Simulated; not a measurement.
# Li2Rh2Sn8, r2SCAN: a self-consistent calculation at fixed positions

Program: an electronic-structure code (development build), plane waves with its own PAW datasets. The cell is strained, with displaced atoms. It was generated, and needn't be a real material.

## Input

Lengths are in Å, energies in eV and positions fractional. Keys for the starting density, mixing and convergence are left out.

```yaml
crystal:
  lattice:
    - [-0.06222, 6.513229, 0.064615]
    - [6.673145, -0.06222, -0.076679]
    - [3.371603, 3.16977, -5.805893]
  atoms:
    - { symbol: Li, position: [0.971282, 0.998198, 0.002124] }
    - { symbol: Li, position: [0.451828, 0.521197, 0.006771] }
    - { symbol: Rh, position: [0.257137, 0.218324, 0.521955] }
    - { symbol: Rh, position: [0.80375, 0.780471, 0.506676] }
    - { symbol: Sn, position: [0.670611, 0.481328, 0.296542] }
    - { symbol: Sn, position: [0.518833, 0.989497, 0.266039] }
    - { symbol: Sn, position: [0.029603, 0.259156, 0.206716] }
    - { symbol: Sn, position: [0.217256, 0.686297, 0.229293] }
    - { symbol: Sn, position: [0.791913, 0.32076, 0.721136] }
    - { symbol: Sn, position: [0.963885, 0.858393, 0.69412] }
    - { symbol: Sn, position: [0.49134, 0.988758, 0.663387] }
    - { symbol: Sn, position: [0.280635, 0.469368, 0.716488] }
kpoints:
  mp_grid: { grid: [3, 3, 3], shift: [0.5, 0.0, 0.5] }
magnetization:
  spin_polarized: false
scf:
  occupations: { method: fermi_dirac }
  lower_state_search: "off"
hamiltonian:
  pseudopotentials: { kind: paw }
  xc: r2scan
basis:
  ecutwfc: 500
```

## Result

- Free energy: -61550.2953 eV per cell, -5129.1913 eV per atom (its zero depends on the PAW datasets)
- Energy extrapolated to zero smearing: -61550.2246 eV per cell
- Valence electrons: 152
- k-points at the start of the run: 14
- Spin: not polarised

Electrons near each atom are the smooth valence density's integral over a sphere (radii in Å: Li 1.40, Rh 1.40, Sn 1.40). The spheres may overlap, only waves up to 11 Å⁻¹ are summed, and the values aren't ionic charges.

| Atom | Electrons |
|---|---|
| Li 1 | 2.79 |
| Li 2 | 2.93 |
| Rh 3 | 16.63 |
| Rh 4 | 16.52 |
| Sn 5 | 12.35 |
| Sn 6 | 12.24 |
| Sn 7 | 12.32 |
| Sn 8 | 12.25 |
| Sn 9 | 12.22 |
| Sn 10 | 12.57 |
| Sn 11 | 12.46 |
| Sn 12 | 12.27 |

Long-wave Fourier components of the smooth valence density, as its integral over the cell times exp(-iG·r), in electrons:

| h k l | d, Å | Re | Im |
|---|---|---|---|
| 0 1 1 | 5.840 | -5.99 | 3.63 |
| 0 0 1 | 5.798 | -39.3 | 0.76 |
| 0 1 0 | 5.727 | 3.13 | -3.98 |
| 1 0 0 | 5.725 | 1.55 | -1.28 |
| 1 0 1 | 5.632 | 1.41 | 0.18 |
| 1 -1 0 | 4.704 | 6.98 | 2.35 |
| 1 1 1 | 4.617 | 8.83 | -7.97 |
| 1 -1 -1 | 3.707 | -21.4 | 2.38 |
| 1 1 2 | 3.615 | -17.7 | 12.4 |
| 1 1 0 | 3.608 | -15.3 | 4.69 |
| 1 -1 1 | 3.600 | -14.7 | 20.6 |
| 0 1 2 | 3.378 | 7.49 | -5.03 |
| 1 0 -1 | 3.352 | 4.90 | -7.71 |
| 0 2 1 | 3.336 | -6.74 | -3.33 |

This state isn't known to be the ground state.
